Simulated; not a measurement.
# Nd4Ge6Li4, PBE: a self-consistent calculation at fixed positions

Program: an electronic-structure code (development build), plane waves with its own PAW datasets. The cell is disordered. It was generated, and needn't be a real material.

## Input

Lengths are in Å, energies in eV and positions fractional. Keys for the starting density, mixing and convergence are left out.

```yaml
crystal:
  lattice:
    - [7.074127, 0.694151, 0.888823]
    - [-0.716022, 6.132593, -2.410607]
    - [-0.351101, 0.345277, 6.64681]
  atoms:
    - { symbol: Nd, position: [0.193356, 0.713815, 0.71935] }
    - { symbol: Nd, position: [0.502374, 0.10478, 0.789427] }
    - { symbol: Nd, position: [0.757561, 0.538389, 0.824904] }
    - { symbol: Nd, position: [0.250653, 0.211562, 0.441651] }
    - { symbol: Ge, position: [0.612953, 0.23194, 0.20999] }
    - { symbol: Ge, position: [0.869462, 0.01219, 0.857755] }
    - { symbol: Ge, position: [0.729668, 0.044522, 0.406679] }
    - { symbol: Ge, position: [0.151218, 0.133978, 0.023431] }
    - { symbol: Ge, position: [0.674543, 0.724784, 0.508656] }
    - { symbol: Ge, position: [0.981453, 0.88823, 0.492426] }
    - { symbol: Li, position: [0.457665, 0.825532, 0.063398] }
    - { symbol: Li, position: [0.184701, 0.49396, 0.023938] }
    - { symbol: Li, position: [0.448316, 0.550942, 0.253188] }
    - { symbol: Li, position: [0.966007, 0.862589, 0.128391] }
kpoints:
  mp_grid: { grid: [3, 3, 3], shift: [0.5, 0.5, 0.5] }
magnetization:
  spin_polarized: false
scf:
  occupations: { method: fermi_dirac }
  lower_state_search: "off"
hamiltonian:
  pseudopotentials: { kind: paw }
  xc: pbe
basis:
  ecutwfc: 420
```

## Result

- Free energy: -55904.3822 eV per cell, -3993.1702 eV per atom (its zero depends on the PAW datasets)
- Energy extrapolated to zero smearing: -55903.2494 eV per cell
- Valence electrons: 152
- k-points at the start of the run: 14
- Spin: not polarised

Electrons near each atom are the smooth valence density's integral over a sphere (radii in Å: Nd 1.40, Ge 1.40, Li 1.40). The spheres may overlap, only waves up to 11 Å⁻¹ are summed, and the values aren't ionic charges.

| Atom | Electrons |
|---|---|
| Nd 1 | 11.74 |
| Nd 2 | 11.77 |
| Nd 3 | 11.57 |
| Nd 4 | 11.63 |
| Ge 5 | 13.03 |
| Ge 6 | 13.19 |
| Ge 7 | 13.29 |
| Ge 8 | 13.19 |
| Ge 9 | 13.10 |
| Ge 10 | 13.35 |
| Li 11 | 2.76 |
| Li 12 | 2.79 |
| Li 13 | 2.89 |
| Li 14 | 3.23 |

Long-wave Fourier components of the smooth valence density, as its integral over the cell times exp(-iG·r), in electrons:

| h k l | d, Å | Re | Im |
|---|---|---|---|
| 1 0 0 | 7.136 | 3.12 | 18.7 |
| 0 0 1 | 6.327 | -10.3 | 11.5 |
| 0 1 0 | 6.298 | 38.4 | -5.10 |
| 0 1 -1 | 5.357 | 15.6 | -16.2 |
| 1 0 1 | 4.883 | 3.06 | -1.27 |
| 1 -1 0 | 4.820 | 22.0 | -7.86 |
| 1 1 0 | 4.630 | 3.17 | 21.2 |
| 1 0 -1 | 4.598 | 1.25 | -20.0 |
| 1 -1 1 | 4.473 | -5.73 | -10.2 |
| 1 1 -1 | 4.118 | 1.62 | -12.3 |
| 0 1 1 | 3.906 | -23.5 | -20.8 |
| 2 0 0 | 3.568 | -18.6 | -22.0 |
| 1 1 1 | 3.444 | 12.2 | -15.8 |
| 1 -1 -1 | 3.409 | -13.7 | 0.07 |

This state isn't known to be the ground state.
